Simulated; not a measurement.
# K2Al2As8, r2SCAN: a self-consistent calculation at fixed positions

Program: an electronic-structure code (development build), plane waves with its own PAW datasets. The cell is a known structure type with other elements put in, at an estimated volume. It was generated, and needn't be a real material.

## Input

Lengths are in Å, energies in eV and positions fractional. Keys for the starting density, mixing and convergence are left out.

```yaml
crystal:
  lattice:
    - [5.759101, 0.0, 0.0]
    - [0.0, 5.759101, 0.0]
    - [0.0, 0.0, 7.030805]
  atoms:
    - { symbol: K, position: [0.0, 0.5, 0.5] }
    - { symbol: K, position: [0.5, 0.0, 0.5] }
    - { symbol: Al, position: [0.0, 0.0, 0.0] }
    - { symbol: Al, position: [0.5, 0.5, 0.0] }
    - { symbol: As, position: [0.0, 0.0, 0.2843] }
    - { symbol: As, position: [0.5, 0.5, 0.7157] }
    - { symbol: As, position: [0.0, 0.0, 0.7157] }
    - { symbol: As, position: [0.5, 0.5, 0.2843] }
    - { symbol: As, position: [0.2986, 0.7986, 0.0] }
    - { symbol: As, position: [0.2014, 0.2986, 0.0] }
    - { symbol: As, position: [0.7014, 0.2014, 0.0] }
    - { symbol: As, position: [0.7986, 0.7014, 0.0] }
kpoints:
  mp_grid: { grid: [3, 3, 3], shift: [0.5, 0.5, 0.5] }
magnetization:
  spin_polarized: false
scf:
  occupations: { method: fermi_dirac, width: 0.0262 }
  lower_state_search: "off"
hamiltonian:
  pseudopotentials: { kind: paw }
  xc: r2scan
basis:
  ecutwfc: 500
```

## Result

- Free energy: -43063.9491 eV per cell, -3588.6624 eV per atom (its zero depends on the PAW datasets)
- Energy extrapolated to zero smearing: -43063.9319 eV per cell
- Valence electrons: 144
- k-points at the start of the run: 6
- Spin: not polarised

Electrons near each atom are the smooth valence density's integral over a sphere (radii in Å: K 1.40, Al 1.40, As 1.40). The spheres may overlap, only waves up to 11 Å⁻¹ are summed, and the values aren't ionic charges.

| Atom | Electrons |
|---|---|
| K 1 | 7.90 |
| K 2 | 7.90 |
| Al 3 | 5.19 |
| Al 4 | 5.19 |
| As 5 | 14.28 |
| As 6 | 14.28 |
| As 7 | 14.28 |
| As 8 | 14.28 |
| As 9 | 14.47 |
| As 10 | 14.47 |
| As 11 | 14.47 |
| As 12 | 14.47 |

Long-wave Fourier components of the smooth valence density, as its integral over the cell times exp(-iG·r), in electrons:

| h k l | d, Å | Re | Im |
|---|---|---|---|
| 0 0 1 | 7.031 | 32.1 | 0.00 |
| 1 1 0 | 4.072 | 33.4 | 0.00 |
| 1 -1 0 | 4.072 | 33.4 | 0.00 |
| 1 1 1 | 3.524 | 0.07 | 0.00 |
| 1 1 -1 | 3.524 | 0.07 | 0.00 |
| 1 -1 1 | 3.524 | 0.07 | 0.00 |
| 1 -1 -1 | 3.524 | 0.07 | 0.00 |
| 0 0 2 | 3.515 | 17.3 | 0.00 |
| 0 2 0 | 2.880 | 17.8 | 0.00 |
| 2 0 0 | 2.880 | 17.8 | 0.00 |
| 0 2 1 | 2.665 | -46.3 | 0.00 |
| 0 2 -1 | 2.665 | -46.3 | 0.00 |
| 2 0 1 | 2.665 | -46.3 | 0.00 |
| 2 0 -1 | 2.665 | -46.3 | 0.00 |

This state isn't known to be the ground state.
